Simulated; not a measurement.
# Lu2, a composed functional: a self-consistent calculation at fixed positions

Program: an electronic-structure code (development build), plane waves with its own PAW datasets. The system is an isolated atom, molecule or cluster in a periodic box.

## Input

Lengths are in Å, energies in eV and positions fractional. Keys for the starting density, mixing and convergence are left out.

```yaml
crystal:
  lattice:
    - [9.717847, 0.0, 0.0]
    - [0.0, 13.849235, 0.0]
    - [0.0, 0.0, 12.27754]
  atoms:
    - { symbol: Lu, position: [0.92632, 0.485503, 0.600276] }
    - { symbol: Lu, position: [0.026201, 0.334712, 0.801034] }
kpoints:
  mp_grid: { grid: [1, 1, 1], shift: [0.0, 0.0, 0.0] }
magnetization:
  spin_polarized: false
scf:
  occupations: { method: cold, width: 0.0192 }
  lower_state_search: "off"
hamiltonian:
  pseudopotentials: { kind: paw }
  xc: { exchange: r2scan, correlation: pbesol }
basis:
  ecutwfc: 500
```

## Result

- Free energy: -29502.5702 eV per cell, -14751.2851 eV per atom (its zero depends on the PAW datasets)
- Energy extrapolated to zero smearing: -29502.5702 eV per cell
- Valence electrons: 50
- k-points at the start of the run: 1
- Spin: not polarised

Electrons near each atom are the smooth valence density's integral over a sphere (radii in Å: Lu 1.40). The spheres may overlap, only waves up to 11 Å⁻¹ are summed, and the values aren't ionic charges.

| Atom | Electrons |
|---|---|
| Lu 1 | 22.62 |
| Lu 2 | 22.62 |

Long-wave Fourier components of the smooth valence density, as its integral over the cell times exp(-iG·r), in electrons:

| h k l | d, Å | Re | Im |
|---|---|---|---|
| 0 1 0 | 13.849 | -36.6 | -23.2 |
| 0 0 1 | 12.277 | -11.9 | 37.2 |
| 1 0 0 | 9.718 | 44.8 | 6.74 |
| 0 1 1 | 9.187 | 35.7 | -29.8 |
| 0 1 -1 | 9.187 | -5.41 | 20.8 |
| 1 1 0 | 7.955 | -34.7 | -30.1 |
| 1 -1 0 | 7.955 | -30.1 | 13.3 |
| 1 0 1 | 7.620 | -12.1 | 24.4 |
| 1 0 -1 | 7.620 | -7.05 | -43.4 |
| 0 2 0 | 6.925 | 11.3 | 23.9 |
| 1 1 1 | 6.676 | 34.4 | -20.9 |
| 1 1 -1 | 6.676 | -12.6 | 29.4 |
| 1 -1 1 | 6.676 | -0.76 | -7.19 |
| 1 -1 -1 | 6.676 | 29.6 | 33.4 |

This state isn't known to be the ground state.
